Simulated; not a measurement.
# NiHg, HSE06: a self-consistent calculation at fixed positions

Program: an electronic-structure code (development build), plane waves with its own PAW datasets. The cell matches entry 7221171 of the Crystallography Open Database, at 0.999 times its volume per atom.

## Input

Lengths are in Å, energies in eV and positions fractional. Keys for the starting density, mixing and convergence are left out.

```yaml
crystal:
  lattice:
    - [2.984402, 0.0, 0.0]
    - [0.0, 2.984402, 0.0]
    - [0.0, 0.0, 3.139371]
  atoms:
    - { symbol: Ni, position: [0.5, 0.5, 0.5] }
    - { symbol: Hg, position: [0.0, 0.0, 0.0] }
kpoints:
  mp_grid: { grid: [4, 4, 4], shift: [0, 0, 0] }
magnetization:
  spin_polarized: false
scf:
  occupations: { method: fermi_dirac }
hamiltonian:
  pseudopotentials: { kind: paw }
  xc: hse06
basis:
  ecutwfc: 420
```

## Result

The hybrid ran on the mesh above. Its free energy and density were then corrected to a 6×6×6 mesh, by adding the change that a PBE run showed between the two meshes.

- Free energy: -19654.0216 eV per cell, -9827.0108 eV per atom (its zero depends on the PAW datasets)
- Valence electrons: 38
- k-points at the start of the run: 18
- Spin: not polarised

Electrons near each atom are the smooth valence density's integral over a sphere (radii in Å: Ni 1.38, Hg 1.40). The spheres may overlap, only waves up to 11 Å⁻¹ are summed, and the values aren't ionic charges.

| Atom | Electrons |
|---|---|
| Ni 1 | 17.82 |
| Hg 2 | 18.93 |

Long-wave Fourier components of the smooth valence density, as its integral over the cell times exp(-iG·r), in electrons:

| h k l | d, Å | Re | Im |
|---|---|---|---|
| 0 0 1 | 3.139 | -1.05 | 0.00 |
| 0 1 0 | 2.984 | -1.24 | 0.00 |
| 1 0 0 | 2.984 | -1.24 | 0.00 |
| 0 1 1 | 2.163 | 19.9 | 0.00 |
| 0 1 -1 | 2.163 | 19.9 | 0.00 |
| 1 0 1 | 2.163 | 19.9 | 0.00 |
| 1 0 -1 | 2.163 | 19.9 | 0.00 |
| 1 1 0 | 2.110 | 19.4 | 0.00 |
| 1 -1 0 | 2.110 | 19.4 | 0.00 |
| 1 1 1 | 1.751 | -3.26 | 0.00 |
| 1 1 -1 | 1.751 | -3.26 | 0.00 |
| 1 -1 1 | 1.751 | -3.26 | 0.00 |
| 1 -1 -1 | 1.751 | -3.26 | 0.00 |
| 0 0 2 | 1.570 | 13.2 | 0.00 |

This state isn't known to be the ground state.
